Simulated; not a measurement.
# O4Na2Mn2, PBE +U: a self-consistent calculation at fixed positions

Program: an electronic-structure code (development build), plane waves with its own PAW datasets. The cell is strained, with displaced atoms. It was generated, and needn't be a real material.

## Input

Lengths are in Å, energies in eV and positions fractional. Keys for the starting density, mixing and convergence are left out.

```yaml
crystal:
  lattice:
    - [2.916632, -0.003144, -0.01562]
    - [-0.006971, 6.133705, 0.044086]
    - [-0.026143, 0.033284, 4.785134]
  atoms:
    - { symbol: O, position: [0.228519, 0.169031, 0.73244], spin: 0.0 }
    - { symbol: O, position: [0.761261, 0.824375, 0.257367], spin: 0.0 }
    - { symbol: Na, position: [0.234439, 0.127183, 0.251072], spin: 0.0 }
    - { symbol: Na, position: [0.731894, 0.874001, 0.75089], spin: 0.0 }
    - { symbol: O, position: [0.22896, 0.573199, 0.767585], spin: 0.0 }
    - { symbol: O, position: [0.755396, 0.414414, 0.259158], spin: 0.0 }
    - { symbol: Mn, position: [0.241134, 0.628787, 0.235565], spin: 4.5 }
    - { symbol: Mn, position: [0.744949, 0.362344, 0.764325], spin: -4.5 }
kpoints:
  mp_grid: { grid: [6, 3, 4], shift: [0.5, 0.5, 0.5] }
magnetization:
  spin_polarized: true
scf:
  occupations: { method: fermi_dirac, width: 0.0749 }
hamiltonian:
  pseudopotentials: { kind: paw }
  xc: pbe
  hubbard: { projectors: atomic, sites: [{ species: Mn, l: d, u_eff: 4.82 }] }
basis:
  ecutwfc: 420
```

## Result

- Free energy: -13038.7155 eV per cell, -1629.8394 eV per atom (its zero depends on the PAW datasets)
- Energy extrapolated to zero smearing: -13038.7155 eV per cell
- Valence electrons: 72
- k-points at the start of the run: 36
- Spin: collinear
- Total spin moment of the cell: about 0.0 μB

Electrons near each atom are the smooth valence density's integral over a sphere (radii in Å: O 0.95, Na 1.40, Mn 1.40). The spheres may overlap, only waves up to 11 Å⁻¹ are summed, and the values aren't ionic charges. The spin moments are the program's own, from other spheres that don't overlap.

| Atom | Electrons | Spin moment, μB |
|---|---|---|
| O 1 | 5.76 | 0.04 |
| O 2 | 5.75 | -0.04 |
| Na 3 | 8.59 | 0.00 |
| Na 4 | 8.55 | 0.00 |
| O 5 | 5.73 | 0.13 |
| O 6 | 5.72 | -0.13 |
| Mn 7 | 15.06 | 3.29 |
| Mn 8 | 15.11 | -3.29 |

Long-wave Fourier components of the smooth valence density, as the integral over the cell of the density times exp(-iG·r), in electrons:

| h k l | d, Å | Re | Im |
|---|---|---|---|
| 0 1 0 | 6.133 | -11.1 | -0.82 |
| 0 0 1 | 4.785 | 1.67 | -0.06 |
| 0 1 1 | 3.799 | 8.72 | 1.24 |
| 0 1 -1 | 3.747 | -12.7 | 0.20 |
| 0 2 0 | 3.067 | -2.61 | 0.05 |
| 1 0 0 | 2.917 | 1.82 | 0.06 |
| 1 -1 0 | 2.636 | -2.11 | 0.79 |
| 1 1 0 | 2.632 | 1.24 | 0.00 |
| 0 2 1 | 2.599 | -17.1 | -0.39 |
| 0 2 -1 | 2.565 | 17.7 | -0.14 |
| 1 0 -1 | 2.502 | 14.7 | 1.12 |
| 1 0 1 | 2.478 | -14.6 | -1.79 |
| 0 0 2 | 2.392 | -44.0 | 0.92 |
| 1 -1 -1 | 2.324 | -1.56 | 1.40 |

This state isn't known to be the ground state.
